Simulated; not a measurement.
# MgB2, RPBE: a self-consistent calculation at fixed positions

Program: an electronic-structure code (development build), plane waves with its own PAW datasets. The cell is a known structure type with other elements put in, at an estimated volume. It was generated, and needn't be a real material.

## Input

Lengths are in Å, energies in eV and positions fractional. Keys for the starting density, mixing and convergence are left out.

```yaml
crystal:
  lattice:
    - [1.554824, 2.693034, 0.0]
    - [-1.554824, 2.693034, 0.0]
    - [0.0, 0.0, 3.238171]
  atoms:
    - { symbol: Mg, position: [0.0, 0.0, 0.0] }
    - { symbol: B, position: [0.3333, 0.3334, 0.5] }
    - { symbol: B, position: [0.6666, 0.6667, 0.5] }
kpoints:
  mp_grid: { grid: [7, 7, 6], shift: [0.0, 0.0, 0.0] }
magnetization:
  spin_polarized: false
scf:
  occupations: { method: fermi_dirac }
  lower_state_search: "off"
hamiltonian:
  pseudopotentials: { kind: paw }
  xc: rpbe
basis:
  ecutwfc: 420
```

## Result

- Free energy: -2240.8032 eV per cell, -746.9344 eV per atom (its zero depends on the PAW datasets)
- Energy extrapolated to zero smearing: -2240.7923 eV per cell
- Valence electrons: 16
- k-points at the start of the run: 64
- Spin: not polarised

Electrons near each atom are the smooth valence density's integral over a sphere (radii in Å: Mg 1.40, B 1.15). The spheres may overlap, only waves up to 11 Å⁻¹ are summed, and the values aren't ionic charges.

| Atom | Electrons |
|---|---|
| Mg 1 | 9.55 |
| B 2 | 3.24 |
| B 3 | 3.24 |

Long-wave Fourier components of the smooth valence density, as its integral over the cell times exp(-iG·r), in electrons:

| h k l | d, Å | Re | Im |
|---|---|---|---|
| 0 0 1 | 3.238 | 4.12 | 0.00 |
| 0 1 0 | 2.693 | 5.57 | 0.00 |
| 1 0 0 | 2.693 | 5.57 | 0.00 |
| 1 1 0 | 2.693 | 5.57 | 0.00 |
| 0 1 1 | 2.071 | 6.47 | 0.00 |
| 0 1 -1 | 2.071 | 6.47 | 0.00 |
| 1 0 1 | 2.071 | 6.47 | 0.00 |
| 1 0 -1 | 2.071 | 6.47 | 0.00 |
| 1 1 1 | 2.071 | 6.47 | 0.00 |
| 1 1 -1 | 2.071 | 6.47 | 0.00 |
| 0 0 2 | 1.619 | 5.32 | 0.00 |
| 1 -1 0 | 1.555 | 4.78 | 0.00 |
| 1 2 0 | 1.555 | 4.78 | 0.00 |
| 2 1 0 | 1.555 | 4.78 | 0.00 |

This state isn't known to be the ground state.
